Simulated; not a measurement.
# S8Nb2Ir4, a composed functional: a self-consistent calculation at fixed positions

Program: an electronic-structure code (development build), plane waves with its own PAW datasets. The cell is a known structure type with other elements put in, then strained and with its atoms displaced. It was generated, and needn't be a real material.

## Input

Lengths are in Å, energies in eV and positions fractional. Keys for the starting density, mixing and convergence are left out.

```yaml
crystal:
  lattice:
    - [0.247295, 5.302014, 5.29726]
    - [5.313259, 0.284502, 5.260052]
    - [5.462634, 5.414183, 0.135127]
  atoms:
    - { symbol: S, position: [0.368896, 0.389792, 0.366673] }
    - { symbol: S, position: [0.413101, 0.824543, 0.916875] }
    - { symbol: S, position: [0.390525, 0.384646, 0.859852] }
    - { symbol: S, position: [0.871524, 0.376615, 0.887831] }
    - { symbol: S, position: [0.837114, 0.38315, 0.382843] }
    - { symbol: S, position: [0.850579, 0.904694, 0.868804] }
    - { symbol: S, position: [0.383314, 0.823059, 0.368659] }
    - { symbol: S, position: [0.815577, 0.911645, 0.375771] }
    - { symbol: Nb, position: [0.977575, 0.005846, 0.007002] }
    - { symbol: Nb, position: [0.260085, 0.263566, 0.256238] }
    - { symbol: Ir, position: [0.606401, 0.634611, 0.621763] }
    - { symbol: Ir, position: [0.124698, 0.613209, 0.638504] }
    - { symbol: Ir, position: [0.627648, 0.620634, 0.136487] }
    - { symbol: Ir, position: [0.62998, 0.122471, 0.63055] }
kpoints:
  mp_grid: { grid: [3, 3, 3], shift: [0.5, 0.0, 0.0] }
magnetization:
  spin_polarized: false
scf:
  occupations: { method: cold, width: 0.0743 }
  lower_state_search: "off"
hamiltonian:
  pseudopotentials: { kind: paw }
  xc: { exchange: r2scan, correlation: pbe }
basis:
  ecutwfc: 500
```

## Result

- Free energy: -64161.8849 eV per cell, -4582.9918 eV per atom (its zero depends on the PAW datasets)
- Energy extrapolated to zero smearing: -64161.8834 eV per cell
- Valence electrons: 142
- k-points at the start of the run: 14
- Spin: not polarised

Electrons near each atom are the smooth valence density's integral over a sphere (radii in Å: S 1.32, Nb 1.40, Ir 1.40). The spheres may overlap, only waves up to 11 Å⁻¹ are summed, and the values aren't ionic charges.

| Atom | Electrons |
|---|---|
| S 1 | 5.56 |
| S 2 | 5.46 |
| S 3 | 5.44 |
| S 4 | 5.56 |
| S 5 | 5.49 |
| S 6 | 5.48 |
| S 7 | 5.51 |
| S 8 | 5.48 |
| Nb 9 | 11.59 |
| Nb 10 | 11.38 |
| Ir 11 | 15.71 |
| Ir 12 | 15.68 |
| Ir 13 | 16.08 |
| Ir 14 | 15.78 |

Long-wave Fourier components of the smooth valence density, as its integral over the cell times exp(-iG·r), in electrons:

| h k l | d, Å | Re | Im |
|---|---|---|---|
| 1 1 1 | 6.294 | -11.9 | -9.52 |
| 0 0 1 | 6.082 | -9.48 | 8.92 |
| 1 0 0 | 5.912 | -15.5 | 14.4 |
| 0 1 0 | 5.855 | -13.1 | 10.4 |
| 0 1 1 | 5.252 | 1.64 | 0.69 |
| 1 1 0 | 5.208 | 3.12 | 2.82 |
| 1 0 1 | 5.203 | 2.73 | 2.90 |
| 1 1 2 | 3.844 | 16.1 | -5.01 |
| 2 1 1 | 3.741 | 16.0 | -3.11 |
| 1 2 1 | 3.730 | 16.7 | -2.43 |
| 1 0 -1 | 3.668 | 16.4 | -0.45 |
| 0 1 -1 | 3.623 | 15.6 | -0.55 |
| 1 -1 0 | 3.565 | 15.6 | 9.91 |
| 1 2 2 | 3.255 | 17.2 | -22.0 |

This state isn't known to be the ground state.
